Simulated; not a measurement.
# HSnGaCa, PBE: a self-consistent calculation at fixed positions

Program: an electronic-structure code (development build), plane waves with its own PAW datasets. The cell is strained, with displaced atoms. It was generated, and needn't be a real material.

## Input

Lengths are in Å, energies in eV and positions fractional. Keys for the starting density, mixing and convergence are left out.

```yaml
crystal:
  lattice:
    - [2.296601, 3.921458, 0.067599]
    - [-2.107481, 3.812269, -0.011308]
    - [0.089392, 0.036818, 5.185816]
  atoms:
    - { symbol: H, position: [0.686085, 0.655792, 0.972516] }
    - { symbol: Sn, position: [0.309894, 0.341483, 0.456008] }
    - { symbol: Ga, position: [0.656495, 0.685586, 0.617836] }
    - { symbol: Ca, position: [0.990928, 0.034538, 0.979626] }
kpoints:
  mp_grid: { grid: [5, 5, 4], shift: [0.0, 0.5, 0.5] }
magnetization:
  spin_polarized: false
scf:
  occupations: { method: fermi_dirac }
  lower_state_search: "off"
hamiltonian:
  pseudopotentials: { kind: paw }
  xc: pbe
basis:
  ecutwfc: 420
```

## Result

- Free energy: -11641.3234 eV per cell, -2910.3309 eV per atom (its zero depends on the PAW datasets)
- Energy extrapolated to zero smearing: -11641.3207 eV per cell
- Valence electrons: 38
- k-points at the start of the run: 50
- Spin: not polarised

Electrons near each atom are the smooth valence density's integral over a sphere (radii in Å: H 0.66, Sn 1.40, Ga 1.40, Ca 1.40). The spheres may overlap, only waves up to 11 Å⁻¹ are summed, and the values aren't ionic charges.

| Atom | Electrons |
|---|---|
| H 1 | 0.63 |
| Sn 2 | 12.33 |
| Ga 3 | 12.11 |
| Ca 4 | 8.36 |

Long-wave Fourier components of the smooth valence density, as its integral over the cell times exp(-iG·r), in electrons:

| h k l | d, Å | Re | Im |
|---|---|---|---|
| 0 0 1 | 5.183 | -10.7 | 5.65 |
| 1 0 0 | 3.905 | -3.04 | 0.45 |
| 1 1 0 | 3.863 | -5.24 | -2.29 |
| 0 1 0 | 3.744 | -3.37 | 0.41 |
| 1 0 1 | 3.176 | 4.74 | 1.00 |
| 1 1 1 | 3.117 | 21.0 | -3.77 |
| 1 1 -1 | 3.078 | 6.24 | -0.95 |
| 0 1 -1 | 3.069 | 19.6 | 0.38 |
| 1 0 -1 | 3.064 | 19.4 | 4.64 |
| 0 1 1 | 3.002 | 4.41 | -0.75 |
| 0 0 2 | 2.591 | 12.1 | -3.17 |
| 2 1 0 | 2.271 | 18.3 | 1.00 |
| 1 -1 0 | 2.199 | 17.5 | 3.50 |
| 1 0 2 | 2.197 | 10.4 | 0.59 |

This state isn't known to be the ground state.
